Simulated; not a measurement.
# La2Sb2Lu, PBE: a self-consistent calculation at fixed positions

Program: an electronic-structure code (development build), plane waves with its own PAW datasets. The cell is a known structure type with other elements put in, at an estimated volume. It was generated, and needn't be a real material.

## Input

Lengths are in Å, energies in eV and positions fractional. Keys for the starting density, mixing and convergence are left out.

```yaml
crystal:
  lattice:
    - [0.0, 4.984433, 0.0]
    - [4.984433, 0.0, 0.0]
    - [2.492216, 2.492216, -6.003505]
  atoms:
    - { symbol: La, position: [0.75, 0.25, 0.5] }
    - { symbol: La, position: [0.25, 0.75, 0.5] }
    - { symbol: Sb, position: [0.375, 0.375, 0.25] }
    - { symbol: Sb, position: [0.625, 0.625, 0.75] }
    - { symbol: Lu, position: [0.0, 0.0, 0.0] }
kpoints:
  mp_grid: { grid: [4, 4, 3], shift: [0.5, 0.5, 0.0] }
magnetization:
  spin_polarized: false
scf:
  occupations: { method: gaussian, width: 0.0267 }
  lower_state_search: "off"
hamiltonian:
  pseudopotentials: { kind: paw }
  xc: pbe
basis:
  ecutwfc: 420
```

## Result

- Free energy: -40201.6128 eV per cell, -8040.3226 eV per atom (its zero depends on the PAW datasets)
- Energy extrapolated to zero smearing: -40201.6108 eV per cell
- Valence electrons: 77
- k-points at the start of the run: 16
- Spin: not polarised

Electrons near each atom are the smooth valence density's integral over a sphere (radii in Å: La 1.40, Sb 1.40, Lu 1.40). The spheres may overlap, only waves up to 11 Å⁻¹ are summed, and the values aren't ionic charges.

| Atom | Electrons |
|---|---|
| La 1 | 8.49 |
| La 2 | 8.49 |
| Sb 3 | 13.40 |
| Sb 4 | 13.40 |
| Lu 5 | 22.58 |

Long-wave Fourier components of the smooth valence density, as its integral over the cell times exp(-iG·r), in electrons:

| h k l | d, Å | Re | Im |
|---|---|---|---|
| 0 0 1 | 6.003 | 5.43 | 0.00 |
| 0 1 0 | 4.604 | 4.05 | 0.00 |
| 0 1 1 | 4.604 | 4.05 | 0.00 |
| 1 0 0 | 4.604 | 4.05 | 0.00 |
| 1 0 1 | 4.604 | 4.05 | 0.00 |
| 1 1 1 | 3.525 | 28.5 | 0.00 |
| 1 -1 0 | 3.525 | 28.5 | 0.00 |
| 0 1 2 | 3.121 | 30.4 | 0.00 |
| 1 0 2 | 3.121 | 30.4 | 0.00 |
| 0 1 -1 | 3.121 | 30.4 | 0.00 |
| 1 0 -1 | 3.121 | 30.4 | 0.00 |
| 1 1 2 | 3.039 | 25.3 | 0.00 |
| 1 1 0 | 3.039 | 25.4 | 0.00 |
| 1 -1 1 | 3.039 | 25.4 | 0.00 |

This state isn't known to be the ground state.
